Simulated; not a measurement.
# NaCl, Hartree-Fock: a self-consistent calculation at fixed positions

Program: an electronic-structure code (development build), plane waves with its own PAW datasets. The cell is a known structure type with other elements put in, then strained and with its atoms displaced. It was generated, and needn't be a real material.

## Input

Lengths are in Å, energies in eV and positions fractional. Keys for the starting density, mixing and convergence are left out.

```yaml
crystal:
  lattice:
    - [0.000416, 2.699983, 2.658401]
    - [2.684831, -0.009246, 2.668063]
    - [2.652928, 2.677741, 0.022658]
  atoms:
    - { symbol: Na, position: [0.944514, 0.982264, 0.022892] }
    - { symbol: Cl, position: [0.549569, 0.451228, 0.541625] }
kpoints:
  mp_grid: { grid: [4, 4, 4], shift: [0, 0, 0] }
magnetization:
  spin_polarized: false
scf:
  occupations: { method: fermi_dirac, width: 0.0115 }
hamiltonian:
  pseudopotentials: { kind: paw }
  xc: hf
basis:
  ecutwfc: 420
```

## Result

The hybrid ran on the mesh above. Its free energy and density were then corrected to a 6×6×6 mesh, by adding the change that a PBE run showed between the two meshes.

- Free energy: -2545.7075 eV per cell, -1272.8538 eV per atom (its zero depends on the PAW datasets)
- Valence electrons: 16
- k-points at the start of the run: 36
- Spin: not polarised

Electrons near each atom are the smooth valence density's integral over a sphere (radii in Å: Na 1.40, Cl 1.28). The spheres may overlap, only waves up to 11 Å⁻¹ are summed, and the values aren't ionic charges.

| Atom | Electrons |
|---|---|
| Na 1 | 8.47 |
| Cl 2 | 6.37 |

Long-wave Fourier components of the smooth valence density, as its integral over the cell times exp(-iG·r), in electrons:

| h k l | d, Å | Re | Im |
|---|---|---|---|
| 0 1 0 | 3.104 | 3.13 | -0.39 |
| 1 1 1 | 3.090 | 2.81 | 3.11 |
| 1 0 0 | 3.089 | 2.79 | 3.48 |
| 0 0 1 | 3.055 | 3.10 | -0.01 |
| 1 0 1 | 2.693 | 8.77 | -0.34 |
| 0 1 1 | 2.668 | 9.31 | -0.07 |
| 1 1 0 | 2.652 | 8.60 | 2.79 |
| 1 -1 0 | 1.907 | 5.93 | 0.56 |
| 2 1 1 | 1.894 | 4.95 | 2.57 |
| 1 2 1 | 1.893 | 5.75 | 2.17 |
| 0 1 -1 | 1.885 | 5.84 | 1.86 |
| 1 1 2 | 1.885 | 5.95 | 0.34 |
| 1 0 -1 | 1.870 | 5.50 | 2.35 |
| 2 0 1 | 1.626 | 3.52 | 2.68 |

This state isn't known to be the ground state.
